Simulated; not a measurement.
# Cl7Pd2Cd4, PBE: a self-consistent calculation at fixed positions

Program: an electronic-structure code (development build), plane waves with its own PAW datasets. The cell is a crystal's, with a point defect. It was generated, and needn't be a real material.

## Input

Lengths are in Å, energies in eV and positions fractional. Keys for the starting density, mixing and convergence are left out.

```yaml
crystal:
  lattice:
    - [5.080347, 4.028984, 0.012485]
    - [5.093013, -4.044854, -0.00058]
    - [-0.009532, -0.013109, -8.118569]
  atoms:
    - { symbol: Cl, position: [0.773041, 0.765884, 0.00029] }
    - { symbol: Cl, position: [0.735132, 0.728767, 0.499957] }
    - { symbol: Cl, position: [0.230188, 0.221777, 0.001472] }
    - { symbol: Cl, position: [0.275998, 0.267091, 0.501701] }
    - { symbol: Pd, position: [0.995263, 0.006512, 0.000202] }
    - { symbol: Pd, position: [0.50193, 0.503554, 0.498364] }
    - { symbol: Cd, position: [0.979113, 0.521434, 0.752404] }
    - { symbol: Cd, position: [0.517241, 0.978287, 0.251846] }
    - { symbol: Cd, position: [0.021229, 0.478763, 0.25679] }
    - { symbol: Cd, position: [0.474695, 0.010791, 0.74771] }
    - { symbol: Cl, position: [0.8117, 0.18197, 0.791524] }
    - { symbol: Cl, position: [0.681679, 0.311019, 0.290648] }
    - { symbol: Cl, position: [0.179258, 0.813737, 0.202878] }
kpoints:
  mp_grid: { grid: [3, 3, 3], shift: [0.5, 0.5, 0.5] }
magnetization:
  spin_polarized: false
scf:
  occupations: { method: fermi_dirac }
  lower_state_search: "off"
hamiltonian:
  pseudopotentials: { kind: paw }
  xc: pbe
basis:
  ecutwfc: 420
```

## Result

- Free energy: -54524.6690 eV per cell, -4194.2053 eV per atom (its zero depends on the PAW datasets)
- Energy extrapolated to zero smearing: -54524.5316 eV per cell
- Valence electrons: 165
- k-points at the start of the run: 14
- Spin: not polarised

Electrons near each atom are the smooth valence density's integral over a sphere (radii in Å: Cl 1.28, Pd 1.40, Cd 1.40). The spheres may overlap, only waves up to 11 Å⁻¹ are summed, and the values aren't ionic charges.

| Atom | Electrons |
|---|---|
| Cl 1 | 6.24 |
| Cl 2 | 6.25 |
| Cl 3 | 6.27 |
| Cl 4 | 6.24 |
| Pd 5 | 17.59 |
| Pd 6 | 17.36 |
| Cd 7 | 18.57 |
| Cd 8 | 18.54 |
| Cd 9 | 18.54 |
| Cd 10 | 18.57 |
| Cl 11 | 6.31 |
| Cl 12 | 6.30 |
| Cl 13 | 6.31 |

Long-wave Fourier components of the smooth valence density, as its integral over the cell times exp(-iG·r), in electrons:

| h k l | d, Å | Re | Im |
|---|---|---|---|
| 0 0 1 | 8.118 | 0.84 | -6.21 |
| 0 1 0 | 6.334 | 2.84 | -4.50 |
| 1 0 0 | 6.315 | 2.37 | 5.37 |
| 1 1 0 | 5.087 | -41.9 | -2.02 |
| 0 1 1 | 4.996 | 38.4 | 3.05 |
| 1 0 -1 | 4.994 | 39.6 | -3.24 |
| 0 1 -1 | 4.991 | 31.2 | -1.67 |
| 1 0 1 | 4.975 | 30.2 | 1.19 |
| 1 1 -1 | 4.315 | 1.16 | 4.94 |
| 1 1 1 | 4.306 | 3.52 | -5.05 |
| 0 0 2 | 4.059 | -28.1 | 3.81 |
| 1 -1 0 | 4.037 | -23.7 | -3.05 |
| 1 -1 -1 | 3.619 | -5.83 | -1.27 |
| 1 -1 1 | 3.610 | 5.48 | 3.63 |

This state isn't known to be the ground state.
